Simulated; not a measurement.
# Ni2Nd6, r2SCAN: a self-consistent calculation at fixed positions

Program: an electronic-structure code (development build), plane waves with its own PAW datasets. The cell is a known structure type with other elements put in, at an estimated volume. It was generated, and needn't be a real material.

## Input

Lengths are in Å, energies in eV and positions fractional. Keys for the starting density, mixing and convergence are left out.

```yaml
crystal:
  lattice:
    - [6.35484554, 0.0, 0.0]
    - [-3.17742277, 5.5034663, 0.0]
    - [-3.17742277, 1.83448844, 5.8827356]
  atoms:
    - { symbol: Ni, position: [0.0, 0.0, 0.0] }
    - { symbol: Ni, position: [0.5, 0.5, 0.5] }
    - { symbol: Nd, position: [0.1092, 0.25, 0.25] }
    - { symbol: Nd, position: [0.75, 0.6092, 0.25] }
    - { symbol: Nd, position: [0.3908, 0.8908, 0.25] }
    - { symbol: Nd, position: [0.8908, 0.75, 0.75] }
    - { symbol: Nd, position: [0.25, 0.3908, 0.75] }
    - { symbol: Nd, position: [0.6092, 0.1092, 0.75] }
kpoints:
  mp_grid: { grid: [4, 4, 3], shift: [0.0, 0.0, 0.5] }
magnetization:
  spin_polarized: false
scf:
  occupations: { method: fermi_dirac }
  lower_state_search: standard
hamiltonian:
  pseudopotentials: { kind: paw }
  xc: r2scan
basis:
  ecutwfc: 500
```

## Result

- Free energy: -55743.6607 eV per cell, -6967.9576 eV per atom (its zero depends on the PAW datasets)
- Energy extrapolated to zero smearing: -55742.7542 eV per cell
- Valence electrons: 120
- k-points at the start of the run: 17
- Spin: not polarised

Electrons near each atom are the smooth valence density's integral over a sphere (radii in Å: Ni 1.38, Nd 1.40). The spheres may overlap, only waves up to 11 Å⁻¹ are summed, and the values aren't ionic charges.

| Atom | Electrons |
|---|---|
| Ni 1 | 18.40 |
| Ni 2 | 18.40 |
| Nd 3 | 11.76 |
| Nd 4 | 11.76 |
| Nd 5 | 11.76 |
| Nd 6 | 11.76 |
| Nd 7 | 11.76 |
| Nd 8 | 11.76 |

Long-wave Fourier components of the smooth valence density, as the integral over the cell of the density times exp(-iG·r), in electrons:

| h k l | d, Å | Re | Im |
|---|---|---|---|
| 0 1 1 | 4.670 | 37.3 | 0.00 |
| 1 0 -1 | 4.670 | 37.3 | 0.00 |
| 1 -1 0 | 4.670 | 37.3 | 0.00 |
| 1 -1 -2 | 3.442 | 25.0 | 0.00 |
| 1 0 1 | 3.442 | 25.0 | 0.00 |
| 0 1 -1 | 3.442 | 25.0 | 0.00 |
| 2 -1 -1 | 3.177 | 7.82 | 0.00 |
| 1 1 0 | 3.177 | 7.82 | 0.00 |
| 1 -2 -1 | 3.177 | 7.82 | 0.00 |
| 0 0 2 | 2.941 | -11.0 | 0.00 |
| 2 -1 -2 | 2.796 | -30.0 | 0.00 |
| 1 -2 -2 | 2.796 | 30.0 | 0.00 |
| 2 -1 0 | 2.796 | 30.0 | 0.00 |
| 1 1 1 | 2.796 | -30.0 | 0.00 |

This state isn't known to be the ground state. Spin polarisation was switched off, and a magnetic state may lie much lower.
